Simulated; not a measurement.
# Se4Tl2Fe2, PBE: a self-consistent calculation at fixed positions

Program: an electronic-structure code (development build), plane waves with its own PAW datasets. The cell matches entry 1524708 of the Crystallography Open Database, at 1.040 times its volume per atom.

## Input

Lengths are in Å, energies in eV and positions fractional. Keys for the starting density, mixing and convergence are left out.

```yaml
crystal:
  lattice:
    - [0.0, 5.562371, 0.0]
    - [6.065416, -2.781185, 0.0]
    - [3.400483, 0.0, -6.351194]
  atoms:
    - { symbol: Se, position: [0.5357, 0.0714, 0.7101] }
    - { symbol: Se, position: [0.4643, 0.9286, 0.2899] }
    - { symbol: Tl, position: [0.1752, 0.3504, 0.3686] }
    - { symbol: Tl, position: [0.8248, 0.6496, 0.6314] }
    - { symbol: Fe, position: [0.2493, 0.0, 0.0] }
    - { symbol: Fe, position: [0.7507, 0.0, 0.0] }
    - { symbol: Se, position: [0.1783, 0.3566, 0.9093] }
    - { symbol: Se, position: [0.8217, 0.6434, 0.0907] }
kpoints:
  mp_grid: { grid: [4, 4, 3], shift: [0.0, 0.0, 0.0] }
magnetization:
  spin_polarized: false
scf:
  occupations: { method: fermi_dirac }
  lower_state_search: "off"
hamiltonian:
  pseudopotentials: { kind: paw }
  xc: pbe
basis:
  ecutwfc: 420
```

## Result

- Free energy: -53727.2450 eV per cell, -6715.9056 eV per atom (its zero depends on the PAW datasets)
- Energy extrapolated to zero smearing: -53727.1212 eV per cell
- Valence electrons: 122
- k-points at the start of the run: 17
- Spin: not polarised

Electrons near each atom are the smooth valence density's integral over a sphere (radii in Å: Se 1.40, Tl 1.40, Fe 1.40). The spheres may overlap, only waves up to 11 Å⁻¹ are summed, and the values aren't ionic charges.

| Atom | Electrons |
|---|---|
| Se 1 | 14.96 |
| Se 2 | 14.96 |
| Tl 3 | 11.12 |
| Tl 4 | 11.12 |
| Fe 5 | 15.72 |
| Fe 6 | 15.72 |
| Se 7 | 14.95 |
| Se 8 | 14.95 |

Long-wave Fourier components of the smooth valence density, as its integral over the cell times exp(-iG·r), in electrons:

| h k l | d, Å | Re | Im |
|---|---|---|---|
| 0 0 1 | 6.351 | 31.7 | 0.00 |
| 0 1 1 | 5.593 | 27.3 | 0.00 |
| 0 1 0 | 5.347 | 24.0 | 0.00 |
| 1 -1 0 | 4.935 | -5.60 | 0.00 |
| 1 0 0 | 4.935 | -5.60 | 0.00 |
| 1 0 1 | 4.387 | 5.22 | 0.00 |
| 1 -1 -1 | 4.387 | 5.22 | 0.00 |
| 0 1 2 | 3.568 | 25.4 | 0.00 |
| 1 0 -1 | 3.541 | 13.8 | 0.00 |
| 1 -1 1 | 3.541 | 13.8 | 0.00 |
| 0 1 -1 | 3.379 | 2.60 | 0.00 |
| 1 1 1 | 3.260 | -19.0 | 0.00 |
| 1 -2 -1 | 3.260 | -19.0 | 0.00 |
| 0 0 2 | 3.176 | 12.0 | 0.00 |

This state isn't known to be the ground state.
